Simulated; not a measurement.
# Cs2Os2Br6, B3LYP: a self-consistent calculation at fixed positions

Program: an electronic-structure code (development build), plane waves with its own PAW datasets. The cell is a known structure type with other elements put in, at an estimated volume. It was generated, and needn't be a real material.

## Input

Lengths are in Å, energies in eV and positions fractional. Keys for the starting density, mixing and convergence are left out.

```yaml
crystal:
  lattice:
    - [7.537208, 0.0, 0.0]
    - [-3.768604, 6.527416, 0.0]
    - [0.0, 0.0, 6.247548]
  atoms:
    - { symbol: Cs, position: [0.3333, 0.6667, 0.75] }
    - { symbol: Cs, position: [0.6666, 0.3333, 0.25] }
    - { symbol: Os, position: [0.0, 0.0, 0.0] }
    - { symbol: Os, position: [0.0, 0.0, 0.5] }
    - { symbol: Br, position: [0.15346, 0.30692, 0.25] }
    - { symbol: Br, position: [0.84654, 0.15346, 0.75] }
    - { symbol: Br, position: [0.69308, 0.84654, 0.25] }
    - { symbol: Br, position: [0.84654, 0.69308, 0.75] }
    - { symbol: Br, position: [0.15346, 0.84654, 0.25] }
    - { symbol: Br, position: [0.30692, 0.15346, 0.75] }
kpoints:
  mp_grid: { grid: [2, 2, 2], shift: [0, 0, 0] }
magnetization:
  spin_polarized: false
scf:
  occupations: { method: fermi_dirac }
hamiltonian:
  pseudopotentials: { kind: paw }
  xc: b3lyp
basis:
  ecutwfc: 420
```

## Result

The hybrid ran on the mesh above. Its free energy and density were then corrected to a 3×3×3 mesh, by adding the change that a BLYP run showed between the two meshes.

- Free energy: -50938.2787 eV per cell, -5093.8279 eV per atom (its zero depends on the PAW datasets)
- Valence electrons: 92
- k-points at the start of the run: 6
- Spin: not polarised

Electrons near each atom are the smooth valence density's integral over a sphere (radii in Å: Cs 1.40, Os 1.40, Br 1.40). The spheres may overlap, only waves up to 11 Å⁻¹ are summed, and the values aren't ionic charges.

| Atom | Electrons |
|---|---|
| Cs 1 | 6.67 |
| Cs 2 | 6.67 |
| Os 3 | 14.88 |
| Os 4 | 14.88 |
| Br 5 | 6.23 |
| Br 6 | 6.23 |
| Br 7 | 6.23 |
| Br 8 | 6.23 |
| Br 9 | 6.23 |
| Br 10 | 6.23 |

Long-wave Fourier components of the smooth valence density, as its integral over the cell times exp(-iG·r), in electrons:

| h k l | d, Å | Re | Im |
|---|---|---|---|
| 0 1 0 | 6.527 | 30.5 | 0.00 |
| 1 0 0 | 6.527 | 30.5 | 0.00 |
| 1 -1 0 | 6.527 | 30.5 | 0.00 |
| 0 1 1 | 4.513 | -2.42 | 0.00 |
| 0 1 -1 | 4.513 | 2.42 | 0.00 |
| 1 0 1 | 4.513 | 2.42 | 0.00 |
| 1 0 -1 | 4.513 | -2.42 | 0.00 |
| 1 -1 1 | 4.513 | -2.42 | 0.00 |
| 1 -1 -1 | 4.513 | 2.42 | 0.00 |
| 1 1 0 | 3.769 | 23.0 | 0.00 |
| 1 -2 0 | 3.769 | 23.0 | 0.00 |
| 2 -1 0 | 3.769 | 23.0 | 0.01 |
| 0 2 0 | 3.264 | 6.66 | 0.00 |
| 2 0 0 | 3.264 | 6.66 | 0.00 |

This state isn't known to be the ground state.
